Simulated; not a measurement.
# Pb2Bi2Cl2O4, r2SCAN: a self-consistent calculation at fixed positions

Program: an electronic-structure code (development build), plane waves with its own PAW datasets. The cell is disordered. It was generated, and needn't be a real material.

## Input

Lengths are in Å, energies in eV and positions fractional. Keys for the starting density, mixing and convergence are left out.

```yaml
crystal:
  lattice:
    - [6.683714, -1.391836, -0.521252]
    - [-0.571128, 6.217744, 0.598114]
    - [-0.222875, 0.208401, 5.429577]
  atoms:
    - { symbol: Pb, position: [0.406465, 0.709003, 0.838713] }
    - { symbol: Pb, position: [0.00468, 0.418162, 0.08739] }
    - { symbol: Bi, position: [0.06943, 0.859801, 0.404535] }
    - { symbol: Bi, position: [0.416399, 0.353113, 0.4665] }
    - { symbol: Cl, position: [0.623604, 0.84745, 0.325508] }
    - { symbol: Cl, position: [0.550647, 0.304724, 0.00565] }
    - { symbol: O, position: [0.823405, 0.198856, 0.472153] }
    - { symbol: O, position: [0.778601, 0.599263, 0.713684] }
    - { symbol: O, position: [0.659485, 0.102726, 0.762746] }
    - { symbol: O, position: [0.831279, 0.876801, 0.933053] }
kpoints:
  mp_grid: { grid: [3, 3, 4], shift: [0.0, 0.5, 0.5] }
magnetization:
  spin_polarized: false
scf:
  occupations: { method: fermi_dirac, width: 0.0938 }
  lower_state_search: "off"
hamiltonian:
  pseudopotentials: { kind: paw }
  xc: r2scan
basis:
  ecutwfc: 500
```

## Result

- Free energy: -53090.1925 eV per cell, -5309.0193 eV per atom (its zero depends on the PAW datasets)
- Energy extrapolated to zero smearing: -53090.0862 eV per cell
- Valence electrons: 96
- k-points at the start of the run: 18
- Spin: not polarised

Electrons near each atom are the smooth valence density's integral over a sphere (radii in Å: Pb 1.40, Bi 1.40, Cl 1.28, O 0.95). The spheres may overlap, only waves up to 11 Å⁻¹ are summed, and the values aren't ionic charges.

| Atom | Electrons |
|---|---|
| Pb 1 | 11.81 |
| Pb 2 | 11.79 |
| Bi 3 | 12.56 |
| Bi 4 | 12.58 |
| Cl 5 | 6.12 |
| Cl 6 | 6.16 |
| O 7 | 5.31 |
| O 8 | 5.33 |
| O 9 | 5.30 |
| O 10 | 5.25 |

Long-wave Fourier components of the smooth valence density, as its integral over the cell times exp(-iG·r), in electrons:

| h k l | d, Å | Re | Im |
|---|---|---|---|
| 1 0 0 | 6.511 | -4.21 | 8.05 |
| 0 1 0 | 5.955 | -5.43 | 2.97 |
| 0 0 1 | 5.366 | -4.27 | 1.37 |
| 1 -1 0 | 5.195 | 0.47 | 2.53 |
| 1 0 -1 | 4.332 | 7.93 | 17.8 |
| 0 1 1 | 4.214 | -14.2 | 1.83 |
| 1 -1 -1 | 4.077 | -8.20 | 15.3 |
| 1 0 1 | 3.973 | -4.80 | -8.62 |
| 1 1 0 | 3.877 | 7.45 | 11.9 |
| 0 1 -1 | 3.792 | -0.97 | 4.43 |
| 1 -1 1 | 3.462 | -15.0 | 9.39 |
| 2 -1 0 | 3.278 | -10.2 | -8.85 |
| 2 0 0 | 3.256 | 12.6 | 6.72 |
| 1 1 1 | 3.168 | -8.22 | -4.26 |

This state isn't known to be the ground state.
